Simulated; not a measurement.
# Ce2Ag2, a composed functional: a self-consistent calculation at fixed positions

Program: an electronic-structure code (development build), plane waves with its own PAW datasets. The cell is a known structure type with other elements put in, at an estimated volume. It was generated, and needn't be a real material.

## Input

Lengths are in Å, energies in eV and positions fractional. Keys for the starting density, mixing and convergence are left out.

```yaml
crystal:
  lattice:
    - [4.202702, 0.0, 0.0]
    - [2.101351, -5.932769, 0.0]
    - [0.0, 0.0, -4.819954]
  atoms:
    - { symbol: Ce, position: [0.1424, 0.7152, 0.75] }
    - { symbol: Ce, position: [0.8576, 0.2848, 0.25] }
    - { symbol: Ag, position: [0.426, 0.148, 0.75] }
    - { symbol: Ag, position: [0.574, 0.852, 0.25] }
kpoints:
  mp_grid: { grid: [3, 2, 2], shift: [0, 0, 0] }
magnetization:
  spin_polarized: false
scf:
  occupations: { method: fermi_dirac }
hamiltonian:
  pseudopotentials: { kind: paw }
  xc:
    exchange: pbe
    correlation: pbe
    exx: [{ coeff: 0.178, omega: 1.195 }, { coeff: 0.054 }]
basis:
  ecutwfc: 420
```

## Result

The hybrid ran on the mesh above. Its free energy and density were then corrected to a 5×3×4 mesh, by adding the change that a PBE run showed between the two meshes.

- Free energy: -28339.3023 eV per cell, -7084.8256 eV per atom (its zero depends on the PAW datasets)
- Valence electrons: 62
- Spin: not polarised

Electrons near each atom are the smooth valence density's integral over a sphere (radii in Å: Ce 1.40, Ag 1.40). The spheres may overlap, only waves up to 11 Å⁻¹ are summed, and the values aren't ionic charges.

| Atom | Electrons |
|---|---|
| Ce 1 | 9.18 |
| Ce 2 | 9.18 |
| Ag 3 | 18.08 |
| Ag 4 | 18.08 |

Long-wave Fourier components of the smooth valence density, as its integral over the cell times exp(-iG·r), in electrons:

| h k l | d, Å | Re | Im |
|---|---|---|---|
| 0 1 0 | 5.933 | 16.4 | 0.00 |
| 1 0 0 | 3.962 | -18.4 | 0.00 |
| 1 1 0 | 3.962 | -18.4 | 0.00 |
| 0 1 1 | 3.741 | 11.3 | 0.00 |
| 0 1 -1 | 3.741 | -11.3 | 0.00 |
| 1 0 1 | 3.061 | 18.7 | 0.00 |
| 1 0 -1 | 3.061 | -18.7 | 0.00 |
| 1 1 1 | 3.061 | -18.7 | 0.00 |
| 1 1 -1 | 3.061 | 18.7 | 0.00 |
| 0 2 0 | 2.966 | -15.3 | 0.00 |
| 1 2 0 | 2.880 | -11.8 | 0.00 |
| 1 -1 0 | 2.880 | -11.8 | 0.00 |
| 0 2 1 | 2.526 | 23.5 | 0.00 |
| 0 2 -1 | 2.526 | -23.5 | 0.00 |

A later search on this cell and these settings reached a state 20 meV per atom lower, so the state above isn't the ground state.
